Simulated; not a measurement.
# Y4Ni4Si4, r2SCAN: a self-consistent calculation at fixed positions

Program: an electronic-structure code (development build), plane waves with its own PAW datasets. The cell is a known structure type with other elements put in, at an estimated volume. It was generated, and needn't be a real material.

## Input

Lengths are in Å, energies in eV and positions fractional. Keys for the starting density, mixing and convergence are left out.

```yaml
crystal:
  lattice:
    - [6.717687, 0.0, 0.0]
    - [0.0, 4.232775, 0.0]
    - [0.0, 0.0, 7.296798]
  atoms:
    - { symbol: "Y", position: [0.0212, 0.25, 0.1803] }
    - { symbol: "Y", position: [0.4788, 0.75, 0.6803] }
    - { symbol: "Y", position: [0.5212, 0.25, 0.3197] }
    - { symbol: "Y", position: [0.9788, 0.75, 0.8197] }
    - { symbol: Ni, position: [0.142, 0.25, 0.5609] }
    - { symbol: Ni, position: [0.358, 0.75, 0.0609] }
    - { symbol: Ni, position: [0.642, 0.25, 0.9391] }
    - { symbol: Ni, position: [0.858, 0.75, 0.4391] }
    - { symbol: Si, position: [0.7651, 0.25, 0.6229] }
    - { symbol: Si, position: [0.7349, 0.75, 0.1229] }
    - { symbol: Si, position: [0.2651, 0.25, 0.8771] }
    - { symbol: Si, position: [0.2349, 0.75, 0.3771] }
kpoints:
  mp_grid: { grid: [3, 4, 3], shift: [0.0, 0.5, 0.0] }
magnetization:
  spin_polarized: false
scf:
  occupations: { method: fermi_dirac }
  lower_state_search: "off"
hamiltonian:
  pseudopotentials: { kind: paw }
  xc: r2scan
basis:
  ecutwfc: 500
```

## Result

- Free energy: -41384.5516 eV per cell, -3448.7126 eV per atom (its zero depends on the PAW datasets)
- Energy extrapolated to zero smearing: -41384.3869 eV per cell
- Valence electrons: 132
- k-points at the start of the run: 8
- Spin: not polarised

Electrons near each atom are the smooth valence density's integral over a sphere (radii in Å: Y 1.40, Ni 1.38, Si 1.40). The spheres may overlap, only waves up to 11 Å⁻¹ are summed, and the values aren't ionic charges.

| Atom | Electrons |
|---|---|
| Y 1 | 8.99 |
| Y 2 | 8.99 |
| Y 3 | 8.99 |
| Y 4 | 8.99 |
| Ni 5 | 17.66 |
| Ni 6 | 17.66 |
| Ni 7 | 17.66 |
| Ni 8 | 17.66 |
| Si 9 | 3.56 |
| Si 10 | 3.56 |
| Si 11 | 3.56 |
| Si 12 | 3.56 |

Long-wave Fourier components of the smooth valence density, as its integral over the cell times exp(-iG·r), in electrons:

| h k l | d, Å | Re | Im |
|---|---|---|---|
| 1 0 1 | 4.942 | -24.7 | 0.00 |
| 1 0 -1 | 4.942 | -24.7 | 0.00 |
| 0 1 1 | 3.661 | 3.82 | 0.00 |
| 0 1 -1 | 3.661 | -3.82 | 0.00 |
| 0 0 2 | 3.648 | 26.5 | 0.00 |
| 2 0 0 | 3.359 | 4.87 | 0.00 |
| 1 1 1 | 3.215 | 35.7 | 0.00 |
| 1 1 -1 | 3.215 | 35.7 | 0.00 |
| 1 -1 1 | 3.215 | -35.7 | 0.00 |
| 1 -1 -1 | 3.215 | -35.7 | 0.00 |
| 1 0 2 | 3.206 | -27.4 | 0.00 |
| 1 0 -2 | 3.206 | 27.4 | 0.00 |
| 2 0 1 | 3.051 | 14.4 | 0.00 |
| 2 0 -1 | 3.051 | -14.4 | 0.00 |

This state isn't known to be the ground state.
